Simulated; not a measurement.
# S4Au2Na6, PBE: a self-consistent calculation at fixed positions

Program: an electronic-structure code (development build), plane waves with its own PAW datasets. The cell is a crystal's, with a point defect. It was generated, and needn't be a real material.

## Input

Lengths are in Å, energies in eV and positions fractional. Keys for the starting density, mixing and convergence are left out.

```yaml
crystal:
  lattice:
    - [3.822234, 2.165603, 5.553572]
    - [-3.749581, 2.47345, 5.381843]
    - [0.30293, -4.407908, 5.376179]
  atoms:
    - { symbol: S, position: [0.150521, 0.15358, 0.11503] }
    - { symbol: Au, position: [0.346458, 0.388953, 0.365262] }
    - { symbol: S, position: [0.852988, 0.862537, 0.860991] }
    - { symbol: S, position: [0.615178, 0.615688, 0.670251] }
    - { symbol: Na, position: [0.970574, 0.518288, 0.265251] }
    - { symbol: Na, position: [0.253976, 0.961502, 0.517244] }
    - { symbol: Na, position: [0.51322, 0.244373, 0.962218] }
    - { symbol: Na, position: [0.003972, 0.498738, 0.740011] }
    - { symbol: Na, position: [0.765929, 0.031727, 0.453629] }
    - { symbol: Na, position: [0.45627, 0.705124, 0.063385] }
    - { symbol: S, position: [0.960213, 0.992174, 0.004957] }
    - { symbol: Au, position: [0.507714, 0.465971, 0.502727] }
kpoints:
  mp_grid: { grid: [3, 3, 3], shift: [0.5, 0.5, 0.0] }
magnetization:
  spin_polarized: false
scf:
  occupations: { method: fermi_dirac }
  lower_state_search: "off"
hamiltonian:
  pseudopotentials: { kind: paw }
  xc: pbe
basis:
  ecutwfc: 420
```

## Result

- Free energy: -38829.3221 eV per cell, -3235.7768 eV per atom (its zero depends on the PAW datasets)
- Energy extrapolated to zero smearing: -38829.3178 eV per cell
- Valence electrons: 116
- k-points at the start of the run: 14
- Spin: not polarised

Electrons near each atom are the smooth valence density's integral over a sphere (radii in Å: S 1.32, Au 1.40, Na 1.40). The spheres may overlap, only waves up to 11 Å⁻¹ are summed, and the values aren't ionic charges.

| Atom | Electrons |
|---|---|
| S 1 | 5.24 |
| Au 2 | 18.47 |
| S 3 | 5.47 |
| S 4 | 5.39 |
| Na 5 | 8.34 |
| Na 6 | 8.23 |
| Na 7 | 8.38 |
| Na 8 | 8.36 |
| Na 9 | 8.27 |
| Na 10 | 8.36 |
| S 11 | 5.41 |
| Au 12 | 18.55 |

Long-wave Fourier components of the smooth valence density, as the integral over the cell of the density times exp(-iG·r), in electrons:

| h k l | d, Å | Re | Im |
|---|---|---|---|
| 0 1 0 | 6.230 | -24.2 | -10.3 |
| 0 0 1 | 6.138 | -19.9 | -10.2 |
| 1 0 0 | 6.038 | -18.3 | -8.76 |
| 1 1 1 | 5.431 | -3.62 | -8.18 |
| 1 0 1 | 5.301 | 1.49 | 10.6 |
| 1 1 0 | 5.258 | 9.59 | 16.0 |
| 0 1 1 | 4.886 | 7.66 | 12.6 |
| 0 1 -1 | 3.992 | 24.1 | 1.22 |
| 1 -1 0 | 3.774 | 23.6 | -0.54 |
| 1 0 -1 | 3.718 | 22.8 | 0.80 |
| 2 1 1 | 3.518 | 4.91 | -1.78 |
| 1 2 1 | 3.456 | 0.89 | 9.82 |
| 1 1 2 | 3.436 | 1.51 | -0.21 |
| 1 -1 1 | 3.356 | -4.70 | -4.97 |

This state isn't known to be the ground state.
